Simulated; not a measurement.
# Fe2O2Cl2, r2SCAN +U: a self-consistent calculation at fixed positions

Program: an electronic-structure code (development build), plane waves with its own PAW datasets. The cell matches entry 9009191 of the Crystallography Open Database, at 0.996 times its volume per atom.

## Input

Lengths are in Å, energies in eV and positions fractional. Keys for the starting density, mixing and convergence are left out.

```yaml
crystal:
  lattice:
    - [3.74552256, 0.0, 0.0]
    - [0.0, 3.29605985, 0.0]
    - [0.0, 0.0, 7.64086602]
  atoms:
    - { symbol: Fe, position: [0.0, 0.5, 0.097] }
    - { symbol: Fe, position: [0.5, 0.0, 0.903] }
    - { symbol: O, position: [0.0, 0.0, 0.917] }
    - { symbol: O, position: [0.5, 0.5, 0.083] }
    - { symbol: Cl, position: [0.0, 0.0, 0.305] }
    - { symbol: Cl, position: [0.5, 0.5, 0.695] }
kpoints:
  mp_grid: { grid: [5, 6, 3], shift: [0.0, 0.0, 0.0] }
magnetization:
  spin_polarized: true
scf:
  occupations: { method: fermi_dirac }
hamiltonian:
  pseudopotentials: { kind: paw }
  xc: r2scan
  hubbard:
    projectors: all-electron-ortho-atomic
    sites: [{ species: Fe, l: d, u: 4.87, j: 0.5 }]
basis:
  ecutwfc: 500
```

## Result

- Free energy: -12274.9648 eV per cell, -2045.8275 eV per atom (its zero depends on the PAW datasets)
- Energy extrapolated to zero smearing: -12274.9648 eV per cell
- Valence electrons: 58
- k-points at the start of the run: 24
- Spin: collinear
- Total spin moment of the cell: about 10.0 μB

Electrons near each atom are the smooth valence density's integral over a sphere (radii in Å: Fe 1.40, O 0.95, Cl 1.28). The spheres may overlap, only waves up to 11 Å⁻¹ are summed, and the values aren't ionic charges. The spin moments are the program's own, from other spheres that don't overlap.

| Atom | Electrons | Spin moment, μB |
|---|---|---|
| Fe 1 | 15.95 | 3.88 |
| Fe 2 | 15.95 | 3.88 |
| O 3 | 5.84 | 0.39 |
| O 4 | 5.84 | 0.39 |
| Cl 5 | 6.33 | 0.21 |
| Cl 6 | 6.33 | 0.21 |

Long-wave Fourier components of the smooth valence density, as its integral over the cell times exp(-iG·r), in electrons:

| h k l | d, Å | Re | Im |
|---|---|---|---|
| 0 0 1 | 7.641 | 30.0 | 0.00 |
| 0 0 2 | 3.820 | 6.51 | 0.00 |
| 1 0 1 | 3.363 | 0.00 | -16.2 |
| 1 0 -1 | 3.363 | 0.00 | 16.2 |
| 0 1 1 | 3.026 | 0.00 | 10.5 |
| 0 1 -1 | 3.026 | 0.00 | -10.5 |
| 1 0 2 | 2.675 | 0.00 | -8.79 |
| 1 0 -2 | 2.675 | 0.00 | 8.79 |
| 0 0 3 | 2.547 | -0.58 | 0.00 |
| 0 1 2 | 2.496 | 0.00 | 28.7 |
| 0 1 -2 | 2.496 | 0.00 | -28.7 |
| 1 1 0 | 2.474 | -6.88 | 0.00 |
| 1 -1 0 | 2.474 | -6.88 | 0.00 |
| 1 1 1 | 2.354 | -10.6 | 0.00 |

This state isn't known to be the ground state.
